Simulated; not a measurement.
# WSr2O6Co, PBE: a self-consistent calculation at fixed positions

Program: an electronic-structure code (development build), plane waves with its own PAW datasets. The cell is disordered. It was generated, and needn't be a real material.

## Input

Lengths are in Å, energies in eV and positions fractional. Keys for the starting density, mixing and convergence are left out.

```yaml
crystal:
  lattice:
    - [4.524099, -0.49804, 0.372368]
    - [0.838683, 5.453601, 0.17259]
    - [-0.81193, 0.605057, 5.234888]
  atoms:
    - { symbol: W, position: [0.076585, 0.338708, 0.079008] }
    - { symbol: Sr, position: [0.046741, 0.712316, 0.484261] }
    - { symbol: Sr, position: [0.547862, 0.718803, 0.998923] }
    - { symbol: O, position: [0.21896, 0.076039, 0.802762] }
    - { symbol: O, position: [0.494077, 0.192684, 0.352476] }
    - { symbol: O, position: [0.161092, 0.14941, 0.485627] }
    - { symbol: O, position: [0.547461, 0.253525, 0.985104] }
    - { symbol: O, position: [0.565477, 0.549751, 0.586796] }
    - { symbol: O, position: [0.060597, 0.926515, 0.046676] }
    - { symbol: Co, position: [0.786541, 0.211685, 0.665162] }
kpoints:
  mp_grid: { grid: [4, 4, 4], shift: [0.5, 0.5, 0.5] }
magnetization:
  spin_polarized: false
scf:
  occupations: { method: gaussian, width: 0.163 }
  lower_state_search: "off"
hamiltonian:
  pseudopotentials: { kind: paw }
  xc: pbe
basis:
  ecutwfc: 420
```

## Result

- Free energy: -25990.7816 eV per cell, -2599.0782 eV per atom (its zero depends on the PAW datasets)
- Energy extrapolated to zero smearing: -25990.7112 eV per cell
- Valence electrons: 87
- k-points at the start of the run: 32
- Spin: not polarised

Electrons near each atom are the smooth valence density's integral over a sphere (radii in Å: W 1.40, Sr 1.40, O 0.95, Co 1.39). The spheres may overlap, only waves up to 11 Å⁻¹ are summed, and the values aren't ionic charges.

| Atom | Electrons |
|---|---|
| W 1 | 12.09 |
| Sr 2 | 8.20 |
| Sr 3 | 8.21 |
| O 4 | 5.54 |
| O 5 | 5.44 |
| O 6 | 5.56 |
| O 7 | 5.50 |
| O 8 | 5.57 |
| O 9 | 5.56 |
| Co 10 | 16.71 |

Long-wave Fourier components of the smooth valence density, as its integral over the cell times exp(-iG·r), in electrons:

| h k l | d, Å | Re | Im |
|---|---|---|---|
| 0 1 0 | 5.472 | 3.84 | -22.9 |
| 0 0 1 | 5.272 | 1.04 | 9.22 |
| 1 0 0 | 4.544 | 5.81 | 1.64 |
| 0 1 1 | 4.056 | 6.97 | 5.86 |
| 1 0 -1 | 3.605 | 9.99 | -5.10 |
| 1 1 0 | 3.596 | 11.1 | -7.06 |
| 0 1 -1 | 3.581 | -6.61 | -1.47 |
| 1 -1 0 | 3.404 | 0.03 | -2.73 |
| 1 0 1 | 3.299 | -11.9 | -7.06 |
| 1 -1 -1 | 3.068 | 7.35 | 11.0 |
| 1 1 1 | 2.986 | -0.99 | 9.49 |
| 1 1 -1 | 2.956 | -14.3 | -19.5 |
| 0 2 0 | 2.736 | -20.9 | -12.1 |
| 1 -1 1 | 2.688 | 1.79 | 0.56 |

This state isn't known to be the ground state.
